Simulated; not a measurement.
# Ge8Mn6, a composed functional: a self-consistent calculation at fixed positions

Program: an electronic-structure code (development build), plane waves with its own PAW datasets. The cell is a known structure type with other elements put in, then strained and with its atoms displaced. It was generated, and needn't be a real material.

## Input

Lengths are in Å, energies in eV and positions fractional. Keys for the starting density, mixing and convergence are left out.

```yaml
crystal:
  lattice:
    - [1.67751, 2.905739, -0.001134]
    - [-1.677396, 2.905673, -0.000441]
    - [-0.004554, -1.943064, 21.858835]
  atoms:
    - { symbol: Ge, position: [0.67593, 0.668683, 0.040418] }
    - { symbol: Ge, position: [0.309188, 0.306318, 0.955849] }
    - { symbol: Ge, position: [0.061391, 0.010027, 0.101797] }
    - { symbol: Ge, position: [0.968716, 0.948216, 0.897891] }
    - { symbol: Ge, position: [0.791537, 0.728645, 0.24776] }
    - { symbol: Ge, position: [0.254039, 0.229376, 0.753708] }
    - { symbol: Ge, position: [0.446446, 0.469319, 0.388771] }
    - { symbol: Ge, position: [0.550247, 0.540186, 0.610043] }
    - { symbol: Mn, position: [0.438079, 0.381271, 0.182279] }
    - { symbol: Mn, position: [0.609559, 0.618455, 0.813795] }
    - { symbol: Mn, position: [0.10964, 0.105235, 0.315848] }
    - { symbol: Mn, position: [0.910695, 0.88218, 0.680166] }
    - { symbol: Mn, position: [0.807482, 0.816467, 0.453566] }
    - { symbol: Mn, position: [0.18811, 0.168626, 0.547101] }
kpoints:
  mp_grid: { grid: [6, 6, 1], shift: [0.5, 0.5, 0.5] }
magnetization:
  spin_polarized: false
scf:
  occupations: { method: fermi_dirac }
  lower_state_search: "off"
hamiltonian:
  pseudopotentials: { kind: paw }
  xc: { exchange: { rpbe: 0.31, rpw86: 0.69 }, correlation: lda }
basis:
  ecutwfc: 420
```

## Result

- Free energy: -58481.1279 eV per cell, -4177.2234 eV per atom (its zero depends on the PAW datasets)
- Energy extrapolated to zero smearing: -58480.6564 eV per cell
- Valence electrons: 202
- k-points at the start of the run: 18
- Spin: not polarised

Electrons near each atom are the smooth valence density's integral over a sphere (radii in Å: Ge 1.40, Mn 1.40). The spheres may overlap, only waves up to 11 Å⁻¹ are summed, and the values aren't ionic charges.

| Atom | Electrons |
|---|---|
| Ge 1 | 13.41 |
| Ge 2 | 13.48 |
| Ge 3 | 13.43 |
| Ge 4 | 13.47 |
| Ge 5 | 13.44 |
| Ge 6 | 13.49 |
| Ge 7 | 13.34 |
| Ge 8 | 13.44 |
| Mn 9 | 14.70 |
| Mn 10 | 14.76 |
| Mn 11 | 14.72 |
| Mn 12 | 14.69 |
| Mn 13 | 14.41 |
| Mn 14 | 14.44 |

Long-wave Fourier components of the smooth valence density, as its integral over the cell times exp(-iG·r), in electrons:

| h k l | d, Å | Re | Im |
|---|---|---|---|
| 0 0 1 | 21.858 | -0.61 | 0.31 |
| 0 0 2 | 10.929 | -5.78 | -0.22 |
| 0 0 3 | 7.286 | 3.01 | 0.92 |
| 0 0 4 | 5.465 | -2.61 | -0.69 |
| 0 0 5 | 4.372 | 4.72 | 0.63 |
| 0 0 6 | 3.643 | -16.1 | 3.12 |
| 0 0 7 | 3.123 | -7.72 | -0.80 |
| 1 1 -1 | 2.903 | -1.71 | 2.70 |
| 1 0 0 | 2.903 | 1.28 | -0.93 |
| 0 1 0 | 2.903 | 1.70 | 3.43 |
| 1 0 -1 | 2.894 | -1.25 | -0.32 |
| 1 1 0 | 2.894 | -1.20 | -2.89 |
| 0 1 -1 | 2.894 | 1.14 | -2.38 |
| 1 1 -2 | 2.861 | 2.09 | 3.64 |

This state isn't known to be the ground state.
